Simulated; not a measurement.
# Y3C4I4, r2SCAN: a self-consistent calculation at fixed positions

Program: an electronic-structure code (development build), plane waves with its own PAW datasets. The cell is a crystal's, with a point defect. It was generated, and needn't be a real material.

## Input

Lengths are in Å, energies in eV and positions fractional. Keys for the starting density, mixing and convergence are left out.

```yaml
crystal:
  lattice:
    - [3.468717, 5.869043, 0.045341]
    - [3.584893, -2.028209, -0.047726]
    - [0.607491, -0.133288, -10.624405]
  atoms:
    - { symbol: "Y", position: [0.065094, 0.195928, 0.86546] }
    - { symbol: "Y", position: [0.568626, 0.724947, 0.874798] }
    - { symbol: "Y", position: [0.914348, 0.783999, 0.1351] }
    - { symbol: C, position: [0.20124, 0.6468, 0.958777] }
    - { symbol: C, position: [0.714373, 0.150677, 0.976823] }
    - { symbol: C, position: [0.285016, 0.870401, 0.040705] }
    - { symbol: C, position: [0.790324, 0.356897, 0.024114] }
    - { symbol: I, position: [0.071725, 0.22672, 0.33727] }
    - { symbol: I, position: [0.588064, 0.76047, 0.32821] }
    - { symbol: I, position: [0.415302, 0.227215, 0.668921] }
    - { symbol: I, position: [0.908709, 0.746673, 0.676373] }
kpoints:
  mp_grid: { grid: [3, 5, 2], shift: [0.5, 0.5, 0.5] }
magnetization:
  spin_polarized: false
scf:
  occupations: { method: fermi_dirac }
  lower_state_search: "off"
hamiltonian:
  pseudopotentials: { kind: paw }
  xc: r2scan
basis:
  ecutwfc: 500
```

## Result

- Free energy: -42703.8490 eV per cell, -3882.1681 eV per atom (its zero depends on the PAW datasets)
- Energy extrapolated to zero smearing: -42703.7827 eV per cell
- Valence electrons: 117
- k-points at the start of the run: 15
- Spin: not polarised

Electrons near each atom are the smooth valence density's integral over a sphere (radii in Å: Y 1.40, C 1.06, I 1.40). The spheres may overlap, only waves up to 11 Å⁻¹ are summed, and the values aren't ionic charges.

| Atom | Electrons |
|---|---|
| Y 1 | 8.85 |
| Y 2 | 8.80 |
| Y 3 | 8.81 |
| C 4 | 3.97 |
| C 5 | 4.62 |
| C 6 | 3.75 |
| C 7 | 4.63 |
| I 8 | 15.09 |
| I 9 | 15.06 |
| I 10 | 15.14 |
| I 11 | 15.16 |

Long-wave Fourier components of the smooth valence density, as its integral over the cell times exp(-iG·r), in electrons:

| h k l | d, Å | Re | Im |
|---|---|---|---|
| 0 0 1 | 10.618 | 4.31 | 7.45 |
| 1 0 0 | 6.816 | 8.61 | 6.78 |
| 1 0 1 | 5.763 | 8.61 | -2.00 |
| 1 0 -1 | 5.709 | 0.58 | 8.12 |
| 0 0 2 | 5.309 | -19.9 | 9.34 |
| 1 0 2 | 4.210 | 1.71 | -4.94 |
| 1 0 -2 | 4.167 | -3.78 | 2.12 |
| 0 1 0 | 4.109 | 7.03 | 7.01 |
| 0 1 1 | 3.922 | 4.61 | 3.92 |
| 0 1 -1 | 3.748 | -4.93 | 6.68 |
| 1 1 0 | 3.548 | -21.5 | -8.16 |
| 0 0 3 | 3.539 | 40.1 | 1.99 |
| 1 -1 0 | 3.491 | 23.7 | 3.75 |
| 1 1 1 | 3.431 | -7.93 | -5.95 |

This state isn't known to be the ground state.
